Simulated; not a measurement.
# Sm3NIn, r2SCAN: a self-consistent calculation at fixed positions

Program: an electronic-structure code (development build), plane waves with its own PAW datasets. The cell matches entry 1533892 of the Crystallography Open Database, at 0.974 times its volume per atom.

## Input

Lengths are in Å, energies in eV and positions fractional. Keys for the starting density, mixing and convergence are left out.

```yaml
crystal:
  lattice:
    - [4.865171, 0.0, 0.0]
    - [0.0, 4.865171, 0.0]
    - [0.0, 0.0, 4.865171]
  atoms:
    - { symbol: Sm, position: [0.5, 0.5, 0.0] }
    - { symbol: Sm, position: [0.0, 0.5, 0.5] }
    - { symbol: Sm, position: [0.5, 0.0, 0.5] }
    - { symbol: "N", position: [0.5, 0.5, 0.5] }
    - { symbol: In, position: [0.0, 0.0, 0.0] }
kpoints:
  mp_grid: { grid: [4, 4, 4], shift: [0.0, 0.0, 0.0] }
magnetization:
  spin_polarized: false
scf:
  occupations: { method: fermi_dirac, width: 0.0167 }
  lower_state_search: standard
hamiltonian:
  pseudopotentials: { kind: paw }
  xc: r2scan
basis:
  ecutwfc: 500
```

## Result

- Free energy: -30760.6267 eV per cell, -6152.1253 eV per atom (its zero depends on the PAW datasets)
- Energy extrapolated to zero smearing: -30760.6180 eV per cell
- Valence electrons: 66
- k-points at the start of the run: 36 (the crystal's symmetry wasn't imposed)
- Spin: not polarised

Electrons near each atom are the smooth valence density's integral over a sphere (radii in Å: Sm 1.40, N 1.02, In 1.40). The spheres may overlap, only waves up to 11 Å⁻¹ are summed, and the values aren't ionic charges.

| Atom | Electrons |
|---|---|
| Sm 1 | 13.79 |
| Sm 2 | 13.79 |
| Sm 3 | 13.79 |
| N 4 | 4.91 |
| In 5 | 11.58 |

Long-wave Fourier components of the smooth valence density, as its integral over the cell times exp(-iG·r), in electrons:

| h k l | d, Å | Re | Im |
|---|---|---|---|
| 0 0 1 | 4.865 | -6.21 | 0.00 |
| 0 1 0 | 4.865 | -6.21 | 0.00 |
| 1 0 0 | 4.865 | -6.21 | 0.00 |
| 0 1 1 | 3.440 | 2.62 | 0.00 |
| 0 1 -1 | 3.440 | 2.62 | 0.00 |
| 1 0 1 | 3.440 | 2.60 | 0.00 |
| 1 0 -1 | 3.440 | 2.66 | 0.00 |
| 1 1 0 | 3.440 | 2.62 | 0.00 |
| 1 -1 0 | 3.440 | 2.62 | 0.00 |
| 1 1 1 | 2.809 | 28.1 | 0.00 |
| 1 1 -1 | 2.809 | 28.1 | 0.00 |
| 1 -1 1 | 2.809 | 28.1 | 0.00 |
| 1 -1 -1 | 2.809 | 28.1 | 0.00 |
| 0 0 2 | 2.433 | 29.5 | 0.00 |

This state isn't known to be the ground state.
